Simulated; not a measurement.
# TlSc3B, r2SCAN: a self-consistent calculation at fixed positions

Program: an electronic-structure code (development build), plane waves with its own PAW datasets. The cell is strained, with displaced atoms. It was generated, and needn't be a real material.

## Input

Lengths are in Å, energies in eV and positions fractional. Keys for the starting density, mixing and convergence are left out.

```yaml
crystal:
  lattice:
    - [4.394399, -0.160397, -0.087975]
    - [-0.160397, 4.380414, 0.081333]
    - [-0.087975, 0.081333, 4.726895]
  atoms:
    - { symbol: Tl, position: [0.009625, 0.974874, 0.002047] }
    - { symbol: Sc, position: [0.983704, 0.48134, 0.504631] }
    - { symbol: Sc, position: [0.515335, 0.008184, 0.49949] }
    - { symbol: Sc, position: [0.506636, 0.492726, 0.980298] }
    - { symbol: B, position: [0.488073, 0.495544, 0.518692] }
kpoints:
  mp_grid: { grid: [4, 4, 4], shift: [0.0, 0.0, 0.0] }
magnetization:
  spin_polarized: false
scf:
  occupations: { method: fermi_dirac }
  lower_state_search: "off"
hamiltonian:
  pseudopotentials: { kind: paw }
  xc: r2scan
basis:
  ecutwfc: 500
```

## Result

- Free energy: -18038.2405 eV per cell, -3607.6481 eV per atom (its zero depends on the PAW datasets)
- Energy extrapolated to zero smearing: -18038.1853 eV per cell
- Valence electrons: 49
- k-points at the start of the run: 36
- Spin: not polarised

Electrons near each atom are the smooth valence density's integral over a sphere (radii in Å: Tl 1.40, Sc 1.40, B 1.15). The spheres may overlap, only waves up to 11 Å⁻¹ are summed, and the values aren't ionic charges.

| Atom | Electrons |
|---|---|
| Tl 1 | 11.53 |
| Sc 2 | 9.79 |
| Sc 3 | 9.80 |
| Sc 4 | 9.66 |
| B 5 | 3.18 |

Long-wave Fourier components of the smooth valence density, as its integral over the cell times exp(-iG·r), in electrons:

| h k l | d, Å | Re | Im |
|---|---|---|---|
| 0 0 1 | 4.722 | -1.02 | 1.48 |
| 1 0 0 | 4.383 | -1.00 | 1.21 |
| 0 1 0 | 4.370 | -1.05 | -0.33 |
| 1 0 -1 | 3.273 | 2.77 | -0.42 |
| 0 1 1 | 3.262 | 2.67 | 0.69 |
| 1 -1 0 | 3.213 | 2.37 | -1.77 |
| 1 0 1 | 3.155 | 2.50 | -2.28 |
| 0 1 -1 | 3.155 | 2.34 | 3.36 |
| 1 1 0 | 2.989 | 2.37 | 0.42 |
| 1 -1 -1 | 2.722 | 21.9 | -2.87 |
| 1 -1 1 | 2.595 | 21.0 | -1.47 |
| 1 1 -1 | 2.528 | 20.3 | 0.22 |
| 1 1 1 | 2.523 | 20.3 | 1.44 |
| 0 0 2 | 2.361 | 20.7 | 0.50 |

This state isn't known to be the ground state.
